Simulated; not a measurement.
# Cd2Se4O10, r2SCAN: a self-consistent calculation at fixed positions

Program: an electronic-structure code (development build), plane waves with its own PAW datasets. The cell is strained, with displaced atoms. It was generated, and needn't be a real material.

## Input

Lengths are in Å, energies in eV and positions fractional. Keys for the starting density, mixing and convergence are left out.

```yaml
crystal:
  lattice:
    - [4.070005, 5.741398, 6.0e-06]
    - [4.070113, -5.741474, 1.7e-05]
    - [2.996135, -2.3e-05, -5.32178]
  atoms:
    - { symbol: Cd, position: [0.608183, 0.400612, 0.743918] }
    - { symbol: Cd, position: [0.401144, 0.589557, 0.251512] }
    - { symbol: Se, position: [0.296951, 0.003133, 0.360519] }
    - { symbol: Se, position: [0.011876, 0.73976, 0.091524] }
    - { symbol: Se, position: [0.718127, 0.004391, 0.616208] }
    - { symbol: Se, position: [0.015265, 0.29713, 0.884296] }
    - { symbol: O, position: [0.456764, 0.928038, 0.282513] }
    - { symbol: O, position: [0.080239, 0.506118, 0.217832] }
    - { symbol: O, position: [0.535472, 0.081111, 0.698247] }
    - { symbol: O, position: [0.921794, 0.480338, 0.79186] }
    - { symbol: O, position: [0.395234, 0.26562, 0.180067] }
    - { symbol: O, position: [0.746671, 0.592588, 0.316714] }
    - { symbol: O, position: [0.607023, 0.731106, 0.822458] }
    - { symbol: O, position: [0.274402, 0.390284, 0.708584] }
    - { symbol: O, position: [0.047422, 0.906943, 0.253934] }
    - { symbol: O, position: [0.930882, 0.080905, 0.75609] }
kpoints:
  mp_grid: { grid: [3, 3, 4], shift: [0.5, 0.5, 0.5] }
magnetization:
  spin_polarized: false
scf:
  occupations: { method: fermi_dirac }
  lower_state_search: "off"
hamiltonian:
  pseudopotentials: { kind: paw }
  xc: r2scan
basis:
  ecutwfc: 500
```

## Result

- Free energy: -44120.6037 eV per cell, -2757.5377 eV per atom (its zero depends on the PAW datasets)
- Energy extrapolated to zero smearing: -44120.6037 eV per cell
- Valence electrons: 164
- k-points at the start of the run: 18
- Spin: not polarised

Electrons near each atom are the smooth valence density's integral over a sphere (radii in Å: Cd 1.40, Se 1.40, O 0.95). The spheres may overlap, only waves up to 11 Å⁻¹ are summed, and the values aren't ionic charges.

| Atom | Electrons |
|---|---|
| Cd 1 | 18.54 |
| Cd 2 | 18.49 |
| Se 3 | 17.78 |
| Se 4 | 16.12 |
| Se 5 | 16.71 |
| Se 6 | 16.72 |
| O 7 | 6.24 |
| O 8 | 5.59 |
| O 9 | 5.92 |
| O 10 | 5.78 |
| O 11 | 5.84 |
| O 12 | 5.75 |
| O 13 | 5.73 |
| O 14 | 5.85 |
| O 15 | 5.74 |
| O 16 | 5.67 |

Long-wave Fourier components of the smooth valence density, as its integral over the cell times exp(-iG·r), in electrons:

| h k l | d, Å | Re | Im |
|---|---|---|---|
| 0 1 0 | 6.035 | -8.32 | -1.89 |
| 1 0 0 | 6.035 | -7.31 | -0.67 |
| 1 -1 0 | 5.741 | 0.68 | -1.53 |
| 0 0 1 | 5.322 | 2.76 | 0.22 |
| 0 1 1 | 5.215 | 18.3 | -0.62 |
| 1 0 1 | 5.215 | -18.4 | -1.73 |
| 1 1 1 | 3.990 | -1.30 | -0.86 |
| 1 -1 1 | 3.903 | -15.3 | -1.31 |
| 1 -1 -1 | 3.903 | 19.5 | 0.07 |
| 1 1 0 | 3.547 | 3.48 | 2.05 |
| 1 -2 0 | 3.369 | -19.4 | -3.77 |
| 2 -1 0 | 3.369 | -10.9 | 1.12 |
| 0 1 -1 | 3.357 | -56.3 | 4.12 |
| 1 0 -1 | 3.357 | 62.6 | -5.73 |

This state isn't known to be the ground state.
